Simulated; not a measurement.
# TeS2La2, a composed functional: a self-consistent calculation at fixed positions

Program: an electronic-structure code (development build), plane waves with its own PAW datasets. The cell is a known structure type with other elements put in, at an estimated volume. It was generated, and needn't be a real material.

## Input

Lengths are in Å, energies in eV and positions fractional. Keys for the starting density, mixing and convergence are left out.

```yaml
crystal:
  lattice:
    - [0.0, 4.422462, 0.0]
    - [4.422462, 0.0, 0.0]
    - [2.211231, 2.211231, -7.023425]
  atoms:
    - { symbol: Te, position: [0.0, 0.0, 0.0] }
    - { symbol: S, position: [0.25, 0.75, 0.5] }
    - { symbol: S, position: [0.75, 0.25, 0.5] }
    - { symbol: La, position: [0.34175, 0.34175, 0.3165] }
    - { symbol: La, position: [0.65825, 0.65825, 0.6835] }
kpoints:
  mp_grid: { grid: [3, 3, 2], shift: [0, 0, 0] }
magnetization:
  spin_polarized: false
scf:
  occupations: { method: cold, width: 0.0753 }
hamiltonian:
  pseudopotentials: { kind: paw }
  xc: { exchange: pbe, correlation: pbe, exx: { coeff: 0.224 } }
basis:
  ecutwfc: 420
```

## Result

The hybrid ran on the mesh above. Its free energy and density were then corrected to a 4×4×3 mesh, by adding the change that a PBE run showed between the two meshes.

- Free energy: -21302.8163 eV per cell, -4260.5633 eV per atom (its zero depends on the PAW datasets)
- Valence electrons: 50
- k-points at the start of the run: 8
- Spin: not polarised

Electrons near each atom are the smooth valence density's integral over a sphere (radii in Å: Te 1.40, S 1.32, La 1.40). The spheres may overlap, only waves up to 11 Å⁻¹ are summed, and the values aren't ionic charges.

| Atom | Electrons |
|---|---|
| Te 1 | 14.08 |
| S 2 | 5.81 |
| S 3 | 5.81 |
| La 4 | 8.40 |
| La 5 | 8.40 |

Long-wave Fourier components of the smooth valence density, as its integral over the cell times exp(-iG·r), in electrons:

| h k l | d, Å | Re | Im |
|---|---|---|---|
| 0 0 1 | 7.023 | -3.22 | 0.00 |
| 0 1 0 | 4.218 | 5.32 | 0.00 |
| 0 1 1 | 4.218 | 5.33 | 0.00 |
| 1 0 0 | 4.218 | 5.32 | 0.00 |
| 1 0 1 | 4.218 | 5.33 | 0.00 |
| 0 0 2 | 3.512 | 10.8 | 0.00 |
| 0 1 2 | 3.215 | 18.9 | 0.00 |
| 0 1 -1 | 3.215 | 18.9 | 0.00 |
| 1 0 2 | 3.215 | 18.9 | 0.00 |
| 1 0 -1 | 3.215 | 18.9 | 0.00 |
| 1 1 1 | 3.127 | 12.4 | 0.00 |
| 1 -1 0 | 3.127 | 12.4 | 0.00 |
| 1 1 0 | 2.857 | 10.9 | 0.00 |
| 1 1 2 | 2.857 | 10.9 | 0.00 |

This state isn't known to be the ground state.
